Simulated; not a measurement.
# Ni2S2, PBE: a self-consistent calculation at fixed positions

Program: an electronic-structure code (development build), plane waves with its own PAW datasets. The cell is a known structure type with other elements put in, at an estimated volume, with no exact symmetry. It was generated, and needn't be a real material.

## Input

Lengths are in Å, energies in eV and positions fractional. Keys for the starting density, mixing and convergence are left out.

```yaml
crystal:
  lattice:
    - [3.464007, 0.007526, 0.028064]
    - [-1.725485, 2.93458, 0.016636]
    - [0.043756, 0.055213, 5.437796]
  atoms:
    - { symbol: Ni, position: [0.04039, 0.058914, 0.984459], spin: 1.34, spin_axis: [0.0, 0.0, 1.0] }
    - { symbol: Ni, position: [0.080058, 0.012107, 0.528901], spin: 1.34, spin_axis: [0.86603, 0.0, -0.5] }
    - { symbol: S, position: [0.311572, 0.656069, 0.239461] }
    - { symbol: S, position: [0.67966, 0.387046, 0.700195] }
kpoints:
  mp_grid: { grid: [6, 6, 4], shift: [0.5, 0.5, 0.5] }
magnetization:
  noncollinear: true
  spin_orbit: false
scf:
  occupations: { method: methfessel_paxton, width: 0.0907 }
hamiltonian:
  pseudopotentials: { kind: paw }
  xc: pbe
basis:
  ecutwfc: 420
```

## Result

The moments were held by a constraint that the input above leaves out: spin_locking {"lock_directions": true}.

- Free energy: -13483.9447 eV per cell, -3370.9862 eV per atom (its zero depends on the PAW datasets)
- Energy extrapolated to zero smearing: -13483.9450 eV per cell
- Valence electrons: 48
- k-points at the start of the run: 72
- Spin: spinor wavefunctions, with every site's spin moment under 0.01 μB

Electrons near each atom are the smooth valence density's integral over a sphere (radii in Å: Ni 1.38, S 1.32). The spheres may overlap, only waves up to 11 Å⁻¹ are summed, and the values aren't ionic charges.

| Atom | Electrons |
|---|---|
| Ni 1 | 17.61 |
| Ni 2 | 18.23 |
| S 3 | 5.37 |
| S 4 | 5.74 |

Long-wave Fourier components of the smooth valence density, as its integral over the cell times exp(-iG·r), in electrons:

| h k l | d, Å | Re | Im |
|---|---|---|---|
| 0 0 1 | 5.436 | -0.92 | 4.31 |
| 1 0 0 | 2.989 | 22.9 | -10.0 |
| 1 -1 0 | 2.978 | 23.6 | -4.40 |
| 0 1 0 | 2.938 | 22.7 | -5.45 |
| 0 0 2 | 2.718 | 20.9 | -3.69 |
| 1 0 1 | 2.647 | -0.62 | 5.34 |
| 1 -1 1 | 2.616 | 5.52 | 11.3 |
| 1 -1 -1 | 2.608 | -2.93 | 3.40 |
| 0 1 1 | 2.607 | 3.14 | -0.01 |
| 1 0 -1 | 2.593 | 3.49 | -0.96 |
| 0 1 -1 | 2.563 | -3.63 | -6.23 |
| 1 0 2 | 2.036 | 18.5 | -8.39 |
| 0 1 2 | 2.016 | 20.6 | -6.18 |
| 1 -1 2 | 2.011 | 17.6 | -4.17 |
